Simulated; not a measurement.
# Dy2Cl4, PBE +U: a self-consistent calculation at fixed positions

Program: an electronic-structure code (development build), plane waves with its own PAW datasets. The cell is a known structure type with other elements put in, at an estimated volume. It was generated, and needn't be a real material.

## Input

Lengths are in Å, energies in eV and positions fractional. Keys for the starting density, mixing and convergence are left out.

```yaml
crystal:
  lattice:
    - [3.28515545, 3.28515545, 0.0]
    - [-3.28515545, 3.28515545, 0.0]
    - [0.0, 0.0, 6.57031091]
  atoms:
    - { symbol: Dy, position: [0.0, 0.0, 0.0], spin: 4.0 }
    - { symbol: Dy, position: [0.5, 0.5, 0.5], spin: -4.0 }
    - { symbol: Cl, position: [0.5, 0.0, 0.25] }
    - { symbol: Cl, position: [0.0, 0.5, 0.75] }
    - { symbol: Cl, position: [0.5, 0.0, 0.75] }
    - { symbol: Cl, position: [0.0, 0.5, 0.25] }
kpoints:
  mp_grid: { grid: [4, 4, 3], shift: [0.5, 0.5, 0.0] }
magnetization:
  spin_polarized: true
scf:
  occupations: { method: fermi_dirac, width: 0.0869 }
hamiltonian:
  pseudopotentials: { kind: paw }
  xc: pbe
  hubbard:
    projectors: all-electron-ortho-atomic
    sites: [{ species: Dy, l: f, u_eff: 2.6 }]
basis:
  ecutwfc: 420
```

## Result

- Free energy: -25541.0291 eV per cell, -4256.8382 eV per atom (its zero depends on the PAW datasets)
- Energy extrapolated to zero smearing: -25541.0207 eV per cell
- Valence electrons: 68
- k-points at the start of the run: 24 (the crystal's symmetry wasn't imposed)
- Spin: collinear
- Total spin moment of the cell: about 0.0 μB

Electrons near each atom are the smooth valence density's integral over a sphere (radii in Å: Dy 1.40, Cl 1.28). The spheres may overlap, only waves up to 11 Å⁻¹ are summed, and the values aren't ionic charges. The spin moments are the program's own, from other spheres that don't overlap.

| Atom | Electrons | Spin moment, μB |
|---|---|---|
| Dy 1 | 17.96 | 4.01 |
| Dy 2 | 17.96 | -4.01 |
| Cl 3 | 6.32 | 0.00 |
| Cl 4 | 6.32 | 0.00 |
| Cl 5 | 6.32 | 0.00 |
| Cl 6 | 6.32 | 0.00 |

Long-wave Fourier components of the smooth valence density, as the integral over the cell of the density times exp(-iG·r), in electrons:

| h k l | d, Å | Re | Im |
|---|---|---|---|
| 0 1 1 | 3.793 | 29.4 | 0.00 |
| 0 1 -1 | 3.793 | 29.4 | 0.00 |
| 1 0 1 | 3.793 | 29.4 | 0.00 |
| 1 0 -1 | 3.793 | 29.4 | 0.00 |
| 0 0 2 | 3.285 | 11.1 | 0.00 |
| 1 1 0 | 3.285 | 11.1 | 0.00 |
| 1 -1 0 | 3.285 | 11.1 | 0.00 |
| 1 1 2 | 2.323 | 29.6 | 0.00 |
| 1 1 -2 | 2.323 | 29.6 | 0.00 |
| 1 -1 2 | 2.323 | 29.6 | 0.00 |
| 1 -1 -2 | 2.323 | 29.6 | 0.00 |
| 0 2 0 | 2.323 | 29.6 | 0.00 |
| 2 0 0 | 2.323 | 29.6 | 0.00 |
| 0 1 3 | 1.981 | 17.4 | 0.00 |

This state isn't known to be the ground state. An open f shell has many self-consistent states, and a run often ends in a higher one.
